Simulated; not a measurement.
# BeSe, r2SCAN: a self-consistent calculation at fixed positions

Program: an electronic-structure code (development build), plane waves with its own PAW datasets. The cell is a known structure type with other elements put in, at an estimated volume. It was generated, and needn't be a real material.

## Input

Lengths are in Å, energies in eV and positions fractional. Keys for the starting density, mixing and convergence are left out.

```yaml
crystal:
  lattice:
    - [0.0, 2.544877, 2.544877]
    - [2.544877, 0.0, 2.544877]
    - [2.544877, 2.544877, 0.0]
  atoms:
    - { symbol: Be, position: [0.0, 0.0, 0.0] }
    - { symbol: Se, position: [0.25, 0.25, 0.25] }
kpoints:
  mp_grid: { grid: [6, 6, 6], shift: [0.0, 0.0, 0.0] }
magnetization:
  spin_polarized: false
scf:
  occupations: { method: fermi_dirac, width: 0.1092 }
  lower_state_search: "off"
hamiltonian:
  pseudopotentials: { kind: paw }
  xc: r2scan
basis:
  ecutwfc: 500
```

## Result

- Free energy: -5573.3210 eV per cell, -2786.6605 eV per atom (its zero depends on the PAW datasets)
- Energy extrapolated to zero smearing: -5573.3210 eV per cell
- Valence electrons: 18
- k-points at the start of the run: 16
- Spin: not polarised

Electrons near each atom are the smooth valence density's integral over a sphere (radii in Å: Be 1.31, Se 1.40). The spheres may overlap, only waves up to 11 Å⁻¹ are summed, and the values aren't ionic charges.

| Atom | Electrons |
|---|---|
| Be 1 | 2.21 |
| Se 2 | 15.33 |

Long-wave Fourier components of the smooth valence density, as its integral over the cell times exp(-iG·r), in electrons:

| h k l | d, Å | Re | Im |
|---|---|---|---|
| 0 0 1 | 2.939 | 0.52 | -10.8 |
| 0 1 0 | 2.939 | 0.52 | -10.8 |
| 1 0 0 | 2.939 | 0.52 | -10.8 |
| 1 1 1 | 2.939 | 0.52 | 10.8 |
| 0 1 1 | 2.545 | -9.40 | 0.00 |
| 1 0 1 | 2.545 | -9.40 | 0.00 |
| 1 1 0 | 2.545 | -9.40 | 0.00 |
| 0 1 -1 | 1.800 | 6.92 | 0.00 |
| 1 0 -1 | 1.800 | 6.92 | 0.00 |
| 1 1 2 | 1.800 | 6.92 | 0.00 |
| 1 2 1 | 1.800 | 6.92 | 0.00 |
| 1 -1 0 | 1.800 | 6.92 | 0.00 |
| 2 1 1 | 1.800 | 6.92 | 0.00 |
| 0 1 2 | 1.535 | -0.11 | 5.71 |

This state isn't known to be the ground state.
